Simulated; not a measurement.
# Ni4SeS3Sb4, PBE: a self-consistent calculation at fixed positions

Program: an electronic-structure code (development build), plane waves with its own PAW datasets. The cell is a crystal's, with a point defect. It was generated, and needn't be a real material.

## Input

Lengths are in Å, energies in eV and positions fractional. Keys for the starting density, mixing and convergence are left out.

```yaml
crystal:
  lattice:
    - [5.873115, 0.054066, -0.007725]
    - [0.054066, 5.963535, -0.007412]
    - [-0.007725, -0.007412, 5.943151]
  atoms:
    - { symbol: Ni, position: [0.979887, 0.979566, 0.982761] }
    - { symbol: Ni, position: [0.530328, 0.040978, 0.480434] }
    - { symbol: Ni, position: [0.487551, 0.517543, 0.016846] }
    - { symbol: Ni, position: [0.02945, 0.491017, 0.523167] }
    - { symbol: Se, position: [0.375187, 0.377342, 0.399179] }
    - { symbol: S, position: [0.112613, 0.604601, 0.884891] }
    - { symbol: S, position: [0.870049, 0.115098, 0.608499] }
    - { symbol: S, position: [0.610404, 0.896023, 0.099112] }
    - { symbol: Sb, position: [0.634396, 0.624421, 0.626095] }
    - { symbol: Sb, position: [0.888013, 0.371852, 0.129103] }
    - { symbol: Sb, position: [0.137361, 0.884843, 0.395106] }
    - { symbol: Sb, position: [0.365629, 0.122255, 0.878953] }
kpoints:
  mp_grid: { grid: [3, 3, 3], shift: [0.5, 0.5, 0.5] }
magnetization:
  spin_polarized: false
scf:
  occupations: { method: fermi_dirac }
  lower_state_search: "off"
hamiltonian:
  pseudopotentials: { kind: paw }
  xc: pbe
basis:
  ecutwfc: 420
```

## Result

- Free energy: -57474.8582 eV per cell, -4789.5715 eV per atom (its zero depends on the PAW datasets)
- Energy extrapolated to zero smearing: -57474.7427 eV per cell
- Valence electrons: 166
- k-points at the start of the run: 14
- Spin: not polarised

Electrons near each atom are the smooth valence density's integral over a sphere (radii in Å: Ni 1.38, Se 1.40, S 1.32, Sb 1.40). The spheres may overlap, only waves up to 11 Å⁻¹ are summed, and the values aren't ionic charges.

| Atom | Electrons |
|---|---|
| Ni 1 | 17.82 |
| Ni 2 | 18.07 |
| Ni 3 | 17.79 |
| Ni 4 | 18.03 |
| Se 5 | 15.38 |
| S 6 | 5.46 |
| S 7 | 5.50 |
| S 8 | 5.48 |
| Sb 9 | 13.20 |
| Sb 10 | 13.20 |
| Sb 11 | 13.19 |
| Sb 12 | 13.25 |

Long-wave Fourier components of the smooth valence density, as its integral over the cell times exp(-iG·r), in electrons:

| h k l | d, Å | Re | Im |
|---|---|---|---|
| 0 1 0 | 5.963 | -6.32 | -9.09 |
| 0 0 1 | 5.943 | -8.58 | -3.79 |
| 1 0 0 | 5.872 | -5.83 | -7.12 |
| 1 1 0 | 4.223 | -0.83 | 4.79 |
| 0 1 -1 | 4.215 | 11.0 | -4.03 |
| 0 1 1 | 4.204 | -0.57 | 2.03 |
| 1 0 -1 | 4.183 | 8.69 | 8.37 |
| 1 0 1 | 4.172 | 1.21 | 2.94 |
| 1 -1 0 | 4.146 | 8.74 | -8.09 |
| 1 1 -1 | 3.448 | 30.7 | -1.69 |
| 1 1 1 | 3.437 | 39.4 | -21.3 |
| 1 -1 -1 | 3.401 | 29.7 | -3.60 |
| 1 -1 1 | 3.400 | 32.4 | 7.58 |
| 0 2 0 | 2.981 | 54.8 | 3.47 |

This state isn't known to be the ground state.
